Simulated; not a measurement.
# Cl2N2Hf2, a composed functional: a self-consistent calculation at fixed positions

Program: an electronic-structure code (development build), plane waves with its own PAW datasets. The cell is a known structure type with other elements put in, at an estimated volume. It was generated, and needn't be a real material.

## Input

Lengths are in Å, energies in eV and positions fractional. Keys for the starting density, mixing and convergence are left out.

```yaml
crystal:
  lattice:
    - [4.01016, 0.0, 0.0]
    - [0.0, 3.468912, 0.0]
    - [0.0, 0.0, 8.420702]
  atoms:
    - { symbol: Cl, position: [0.25, 0.25, 0.3393] }
    - { symbol: Cl, position: [0.75, 0.75, 0.6607] }
    - { symbol: "N", position: [0.25, 0.25, 0.959] }
    - { symbol: "N", position: [0.75, 0.75, 0.041] }
    - { symbol: Hf, position: [0.25, 0.75, 0.1] }
    - { symbol: Hf, position: [0.75, 0.25, 0.9] }
kpoints:
  mp_grid: { grid: [5, 5, 2], shift: [0.0, 0.0, 0.5] }
magnetization:
  spin_polarized: false
scf:
  occupations: { method: fermi_dirac, width: 0.0397 }
  lower_state_search: "off"
hamiltonian:
  pseudopotentials: { kind: paw }
  xc: { exchange: r2scan, correlation: pbe }
basis:
  ecutwfc: 500
```

## Result

- Free energy: -34411.6784 eV per cell, -5735.2797 eV per atom (its zero depends on the PAW datasets)
- Energy extrapolated to zero smearing: -34411.6784 eV per cell
- Valence electrons: 76
- k-points at the start of the run: 9
- Spin: not polarised

Electrons near each atom are the smooth valence density's integral over a sphere (radii in Å: Cl 1.28, N 1.02, Hf 1.40). The spheres may overlap, only waves up to 11 Å⁻¹ are summed, and the values aren't ionic charges.

| Atom | Electrons |
|---|---|
| Cl 1 | 6.26 |
| Cl 2 | 6.26 |
| N 3 | 5.23 |
| N 4 | 5.23 |
| Hf 5 | 24.37 |
| Hf 6 | 24.37 |

Long-wave Fourier components of the smooth valence density, as its integral over the cell times exp(-iG·r), in electrons:

| h k l | d, Å | Re | Im |
|---|---|---|---|
| 0 0 1 | 8.421 | 41.8 | 0.00 |
| 0 0 2 | 4.210 | 16.0 | 0.00 |
| 1 0 1 | 3.621 | -28.0 | 0.00 |
| 1 0 -1 | 3.621 | 28.0 | 0.00 |
| 0 1 1 | 3.207 | 16.5 | 0.00 |
| 0 1 -1 | 3.207 | -16.5 | 0.00 |
| 1 0 2 | 2.904 | -23.0 | 0.00 |
| 1 0 -2 | 2.904 | 23.0 | 0.00 |
| 0 0 3 | 2.807 | 1.09 | 0.00 |
| 0 1 2 | 2.677 | 38.9 | 0.00 |
| 0 1 -2 | 2.677 | -38.9 | 0.00 |
| 1 1 0 | 2.623 | 19.6 | 0.00 |
| 1 -1 0 | 2.623 | -19.6 | 0.00 |
| 1 1 1 | 2.505 | 21.5 | 0.00 |

This state isn't known to be the ground state.
